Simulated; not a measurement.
# Br6SiK2, PBEsol with spin-orbit coupling: a self-consistent calculation at fixed positions

Program: an electronic-structure code (development build), plane waves with its own PAW datasets. The cell is a known structure type with other elements put in, at an estimated volume. It was generated, and needn't be a real material.

## Input

Lengths are in Å, energies in eV and positions fractional. Keys for the starting density, mixing and convergence are left out.

```yaml
crystal:
  lattice:
    - [0.0, 4.923284, 4.923284]
    - [4.923284, 0.0, 4.923284]
    - [4.923284, 4.923284, 0.0]
  atoms:
    - { symbol: Br, position: [0.79325, 0.20675, 0.20675] }
    - { symbol: Br, position: [0.20675, 0.79325, 0.20675] }
    - { symbol: Br, position: [0.20675, 0.79325, 0.79325] }
    - { symbol: Br, position: [0.79325, 0.20675, 0.79325] }
    - { symbol: Br, position: [0.20675, 0.20675, 0.79325] }
    - { symbol: Br, position: [0.79325, 0.79325, 0.20675] }
    - { symbol: Si, position: [0.0, 0.0, 0.0] }
    - { symbol: K, position: [0.25, 0.25, 0.25] }
    - { symbol: K, position: [0.75, 0.75, 0.75] }
kpoints:
  mp_grid: { grid: [3, 3, 3], shift: [0.0, 0.0, 0.0] }
magnetization:
  noncollinear: true
  spin_orbit: true
scf:
  occupations: { method: fermi_dirac }
hamiltonian:
  pseudopotentials: { kind: paw_fr }
  xc: pbesol
basis:
  ecutwfc: 420
```

## Result

- Free energy: -20077.3887 eV per cell, -2230.8210 eV per atom (its zero depends on the PAW datasets)
- Energy extrapolated to zero smearing: -20077.3887 eV per cell
- Valence electrons: 64
- k-points at the start of the run: 4
- Spin: spinor wavefunctions, with every site's spin moment under 0.01 μB

Electrons near each atom are the smooth valence density's integral over a sphere (radii in Å: Br 1.40, Si 1.40, K 1.40). The spheres may overlap, only waves up to 11 Å⁻¹ are summed, and the values aren't ionic charges.

| Atom | Electrons |
|---|---|
| Br 1 | 6.48 |
| Br 2 | 6.48 |
| Br 3 | 6.48 |
| Br 4 | 6.48 |
| Br 5 | 6.48 |
| Br 6 | 6.48 |
| Si 7 | 6.37 |
| K 8 | 7.80 |
| K 9 | 7.80 |

Long-wave Fourier components of the smooth valence density, as its integral over the cell times exp(-iG·r), in electrons:

| h k l | d, Å | Re | Im |
|---|---|---|---|
| 0 0 1 | 5.685 | 11.6 | 0.00 |
| 0 1 0 | 5.685 | 11.6 | 0.00 |
| 1 0 0 | 5.685 | 11.6 | 0.00 |
| 1 1 1 | 5.685 | 11.6 | 0.00 |
| 0 1 1 | 4.923 | 0.19 | 0.00 |
| 1 0 1 | 4.923 | 0.19 | 0.00 |
| 1 1 0 | 4.923 | 0.19 | 0.00 |
| 0 1 -1 | 3.481 | 7.52 | 0.00 |
| 1 0 -1 | 3.481 | 7.52 | 0.00 |
| 1 1 2 | 3.481 | 7.52 | 0.00 |
| 1 2 1 | 3.481 | 7.52 | 0.00 |
| 1 -1 0 | 3.481 | 7.52 | 0.00 |
| 2 1 1 | 3.481 | 7.52 | 0.00 |
| 0 1 2 | 2.969 | -0.03 | 0.00 |

This state isn't known to be the ground state.
